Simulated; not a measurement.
# Os2O4, r2SCAN +U: a self-consistent calculation at fixed positions

Program: an electronic-structure code (development build), plane waves with its own PAW datasets. The cell is a known structure type with other elements put in, at an estimated volume. It was generated, and needn't be a real material.

## Input

Lengths are in Å, energies in eV and positions fractional. Keys for the starting density, mixing and convergence are left out.

```yaml
crystal:
  lattice:
    - [4.62137024, 0.0, 0.0]
    - [0.0, 4.62137024, 0.0]
    - [0.0, 0.0, 3.03786548]
  atoms:
    - { symbol: Os, position: [0.0, 0.0, 0.0], spin: 4.0 }
    - { symbol: Os, position: [0.5, 0.5, 0.5], spin: 4.0 }
    - { symbol: O, position: [0.304, 0.304, 0.0] }
    - { symbol: O, position: [0.696, 0.696, 0.0] }
    - { symbol: O, position: [0.804, 0.196, 0.5] }
    - { symbol: O, position: [0.196, 0.804, 0.5] }
kpoints:
  mp_grid: { grid: [4, 4, 6], shift: [0.0, 0.0, 0.0] }
magnetization:
  spin_polarized: true
scf:
  occupations: { method: gaussian, width: 0.0324 }
hamiltonian:
  pseudopotentials: { kind: paw }
  xc: r2scan
  hubbard:
    projectors: all-electron-ortho-atomic
    sites: [{ species: Os, l: d, u_eff: 2.49 }]
basis:
  ecutwfc: 500
```

## Result

- Free energy: -25061.3171 eV per cell, -4176.8862 eV per atom (its zero depends on the PAW datasets)
- Energy extrapolated to zero smearing: -25061.3171 eV per cell
- Valence electrons: 56
- k-points at the start of the run: 52 (the crystal's symmetry wasn't imposed)
- Spin: collinear
- Total spin moment of the cell: about 0.0 μB

Electrons near each atom are the smooth valence density's integral over a sphere (radii in Å: Os 1.40, O 0.95). The spheres may overlap, only waves up to 11 Å⁻¹ are summed, and the values aren't ionic charges. The spin moments are the program's own, from other spheres that don't overlap.

| Atom | Electrons | Spin moment, μB |
|---|---|---|
| Os 1 | 15.38 | -0.94 |
| Os 2 | 15.38 | 0.94 |
| O 3 | 5.85 | 0.03 |
| O 4 | 5.85 | 0.03 |
| O 5 | 5.85 | -0.03 |
| O 6 | 5.85 | -0.03 |

Long-wave Fourier components of the smooth valence density, as its integral over the cell times exp(-iG·r), in electrons:

| h k l | d, Å | Re | Im |
|---|---|---|---|
| 1 1 0 | 3.268 | 21.3 | 0.00 |
| 1 -1 0 | 3.268 | 21.3 | 0.00 |
| 0 1 1 | 2.538 | 9.60 | 0.00 |
| 0 1 -1 | 2.538 | 9.60 | 0.00 |
| 1 0 1 | 2.538 | 9.60 | 0.00 |
| 1 0 -1 | 2.538 | 9.60 | 0.00 |
| 0 2 0 | 2.311 | 1.99 | 0.00 |
| 2 0 0 | 2.311 | 1.99 | 0.00 |
| 1 1 1 | 2.225 | -12.2 | 0.00 |
| 1 1 -1 | 2.225 | -12.2 | 0.00 |
| 1 -1 1 | 2.225 | 12.2 | 0.00 |
| 1 -1 -1 | 2.225 | 12.2 | 0.00 |
| 1 2 0 | 2.067 | 7.72 | 0.00 |
| 1 -2 0 | 2.067 | -7.72 | 0.00 |

This state isn't known to be the ground state.
